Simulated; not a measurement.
# Ni2Br2O4H4, BLYP: a self-consistent calculation at fixed positions

Program: an electronic-structure code (development build), plane waves with its own PAW datasets. The cell is a known structure type with other elements put in, at an estimated volume. It was generated, and needn't be a real material.

## Input

Lengths are in Å, energies in eV and positions fractional. Keys for the starting density, mixing and convergence are left out.

```yaml
crystal:
  lattice:
    - [5.947055, 0.0, 0.0]
    - [0.0, 3.500468, 0.0]
    - [-1.966054, 0.0, 6.040839]
  atoms:
    - { symbol: Ni, position: [0.28985, 0.25, 0.1169] }
    - { symbol: Ni, position: [0.71015, 0.75, 0.8831] }
    - { symbol: Br, position: [0.2365, 0.75, 0.4321] }
    - { symbol: Br, position: [0.7635, 0.25, 0.5679] }
    - { symbol: O, position: [0.1015, 0.75, 0.9096] }
    - { symbol: O, position: [0.8985, 0.25, 0.0904] }
    - { symbol: H, position: [0.1228, 0.75, 0.769] }
    - { symbol: H, position: [0.8772, 0.25, 0.231] }
    - { symbol: O, position: [0.5529, 0.75, 0.1632] }
    - { symbol: O, position: [0.4471, 0.25, 0.8368] }
    - { symbol: H, position: [0.6681, 0.75, 0.3032] }
    - { symbol: H, position: [0.3319, 0.25, 0.6968] }
kpoints:
  mp_grid: { grid: [3, 5, 3], shift: [0.5, 0.0, 0.5] }
magnetization:
  spin_polarized: false
scf:
  occupations: { method: methfessel_paxton, width: 0.0733 }
  lower_state_search: "off"
hamiltonian:
  pseudopotentials: { kind: paw }
  xc: blyp
basis:
  ecutwfc: 420
```

## Result

- Free energy: -19620.1068 eV per cell, -1635.0089 eV per atom (its zero depends on the PAW datasets)
- Energy extrapolated to zero smearing: -19620.1066 eV per cell
- Valence electrons: 78
- k-points at the start of the run: 15
- Spin: not polarised

Electrons near each atom are the smooth valence density's integral over a sphere (radii in Å: Ni 1.38, Br 1.40, O 0.95, H 0.66). The spheres may overlap, only waves up to 11 Å⁻¹ are summed, and the values aren't ionic charges.

| Atom | Electrons |
|---|---|
| Ni 1 | 17.02 |
| Ni 2 | 17.02 |
| Br 3 | 6.04 |
| Br 4 | 6.04 |
| O 5 | 5.73 |
| O 6 | 5.73 |
| H 7 | 1.14 |
| H 8 | 1.14 |
| O 9 | 5.73 |
| O 10 | 5.73 |
| H 11 | 1.15 |
| H 12 | 1.15 |

Long-wave Fourier components of the smooth valence density, as its integral over the cell times exp(-iG·r), in electrons:

| h k l | d, Å | Re | Im |
|---|---|---|---|
| 0 0 1 | 6.041 | 29.2 | 0.00 |
| 1 0 0 | 5.655 | -8.38 | 0.00 |
| 1 0 -1 | 4.966 | 11.8 | 0.00 |
| 1 0 1 | 3.609 | -18.0 | 0.00 |
| 1 0 -2 | 3.091 | 20.9 | 0.00 |
| 0 1 1 | 3.029 | -12.9 | 0.00 |
| 0 1 -1 | 3.029 | 12.9 | 0.00 |
| 0 0 2 | 3.020 | 4.39 | 0.00 |
| 1 1 0 | 2.976 | -18.2 | 0.00 |
| 1 -1 0 | 2.976 | 18.2 | 0.00 |
| 2 0 -1 | 2.933 | -14.8 | 0.00 |
| 1 1 -1 | 2.861 | -13.1 | 0.00 |
| 1 -1 -1 | 2.861 | 13.1 | 0.00 |
| 2 0 0 | 2.828 | -19.1 | 0.00 |

This state isn't known to be the ground state.
